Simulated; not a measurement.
# VLu, r2SCAN: a self-consistent calculation at fixed positions

Program: an electronic-structure code (development build), plane waves with its own PAW datasets. The system is an isolated atom, molecule or cluster in a periodic box.

## Input

Lengths are in Å, energies in eV and positions fractional. Keys for the starting density, mixing and convergence are left out.

```yaml
crystal:
  lattice:
    - [14.552808, 0.0, 0.0]
    - [0.0, 12.283957, 0.0]
    - [0.0, 0.0, 13.144868]
  atoms:
    - { symbol: V, position: [0.376342407, 0.459282088, 0.43638514], spin: 3.0 }
    - { symbol: Lu, position: [0.623657593, 0.540717912, 0.56361486], spin: 1.0 }
kpoints:
  mp_grid: { grid: [1, 1, 1], shift: [0.0, 0.0, 0.0] }
magnetization:
  spin_polarized: true
scf:
  occupations: { method: gaussian, width: 0.0515 }
hamiltonian:
  pseudopotentials: { kind: paw }
  xc: r2scan
basis:
  ecutwfc: 500
```

## Result

- Free energy: -17652.2320 eV per cell, -8826.1160 eV per atom (its zero depends on the PAW datasets)
- Energy extrapolated to zero smearing: -17652.2320 eV per cell
- Valence electrons: 38
- k-points at the start of the run: 1
- Spin: collinear
- Total spin moment of the cell: about 4.0 μB

Electrons near each atom are the smooth valence density's integral over a sphere (radii in Å: V 1.40, Lu 1.40). The spheres may overlap, only waves up to 11 Å⁻¹ are summed, and the values aren't ionic charges. The spin moments are the program's own, from other spheres that don't overlap.

| Atom | Electrons | Spin moment, μB |
|---|---|---|
| V 1 | 11.66 | 4.12 |
| Lu 2 | 22.67 | -0.56 |

Long-wave Fourier components of the smooth valence density, as its integral over the cell times exp(-iG·r), in electrons:

| h k l | d, Å | Re | Im |
|---|---|---|---|
| 1 0 0 | 14.553 | -26.5 | 8.14 |
| 0 0 1 | 13.145 | -34.0 | 4.48 |
| 0 1 0 | 12.284 | -35.6 | 2.92 |
| 1 0 1 | 9.755 | 14.0 | -10.5 |
| 1 0 -1 | 9.755 | 33.6 | -4.15 |
| 1 1 0 | 9.387 | 18.5 | -9.74 |
| 1 -1 0 | 9.387 | 31.2 | -5.65 |
| 0 1 1 | 8.975 | 28.4 | -6.85 |
| 0 1 -1 | 8.975 | 35.4 | 1.62 |
| 1 1 1 | 7.639 | -4.96 | 11.0 |
| 1 1 -1 | 7.639 | -28.3 | 6.54 |
| 1 -1 1 | 7.639 | -21.2 | 8.86 |
| 1 -1 -1 | 7.639 | -34.8 | 1.33 |
| 2 0 0 | 7.276 | 0.73 | -11.0 |

This state isn't known to be the ground state.
